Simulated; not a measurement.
# SiCs2I6, r2SCAN: a self-consistent calculation at fixed positions

Program: an electronic-structure code (development build), plane waves with its own PAW datasets. The cell is a known structure type with other elements put in, then strained and with its atoms displaced. It was generated, and needn't be a real material.

## Input

Lengths are in Å, energies in eV and positions fractional. Keys for the starting density, mixing and convergence are left out.

```yaml
crystal:
  lattice:
    - [-0.006197, 5.667272, 5.71044]
    - [5.819583, -0.114353, 5.818597]
    - [5.641489, 5.597334, 0.063741]
  atoms:
    - { symbol: Si, position: [0.017463, 0.045344, 0.983211] }
    - { symbol: Cs, position: [0.241024, 0.280351, 0.25628] }
    - { symbol: Cs, position: [0.756512, 0.724721, 0.76576] }
    - { symbol: I, position: [0.772829, 0.244081, 0.255359] }
    - { symbol: I, position: [0.244446, 0.760484, 0.22223] }
    - { symbol: I, position: [0.267522, 0.761883, 0.769298] }
    - { symbol: I, position: [0.706176, 0.330203, 0.718586] }
    - { symbol: I, position: [0.267401, 0.242182, 0.773541] }
    - { symbol: I, position: [0.754637, 0.710179, 0.257458] }
kpoints:
  mp_grid: { grid: [3, 3, 3], shift: [0.5, 0.0, 0.0] }
magnetization:
  spin_polarized: false
scf:
  occupations: { method: fermi_dirac }
  lower_state_search: "off"
hamiltonian:
  pseudopotentials: { kind: paw }
  xc: r2scan
basis:
  ecutwfc: 500
```

## Result

- Free energy: -57186.1434 eV per cell, -6354.0159 eV per atom (its zero depends on the PAW datasets)
- Energy extrapolated to zero smearing: -57186.0875 eV per cell
- Valence electrons: 124
- k-points at the start of the run: 14
- Spin: not polarised

Electrons near each atom are the smooth valence density's integral over a sphere (radii in Å: Si 1.40, Cs 1.40, I 1.40). The spheres may overlap, only waves up to 11 Å⁻¹ are summed, and the values aren't ionic charges.

| Atom | Electrons |
|---|---|
| Si 1 | 2.89 |
| Cs 2 | 6.68 |
| Cs 3 | 6.68 |
| I 4 | 15.08 |
| I 5 | 15.11 |
| I 6 | 15.07 |
| I 7 | 15.04 |
| I 8 | 15.11 |
| I 9 | 15.06 |

Long-wave Fourier components of the smooth valence density, as its integral over the cell times exp(-iG·r), in electrons:

| h k l | d, Å | Re | Im |
|---|---|---|---|
| 0 1 0 | 6.757 | -7.18 | 0.76 |
| 1 0 0 | 6.590 | -0.67 | -0.80 |
| 1 1 1 | 6.579 | 3.47 | -1.11 |
| 0 0 1 | 6.483 | 5.78 | -0.12 |
| 1 1 0 | 5.731 | 18.4 | -11.2 |
| 0 1 1 | 5.729 | 18.2 | 2.05 |
| 1 0 1 | 5.687 | 19.7 | -19.4 |
| 1 2 1 | 4.114 | -14.2 | -4.57 |
| 1 -1 0 | 4.103 | -11.0 | -12.3 |
| 0 1 -1 | 4.051 | -10.3 | 6.17 |
| 2 1 1 | 4.022 | -14.4 | -12.9 |
| 1 0 -1 | 3.993 | -14.1 | 0.13 |
| 1 1 2 | 3.973 | -12.8 | -3.01 |
| 0 2 1 | 3.515 | -14.2 | 1.96 |

This state isn't known to be the ground state.
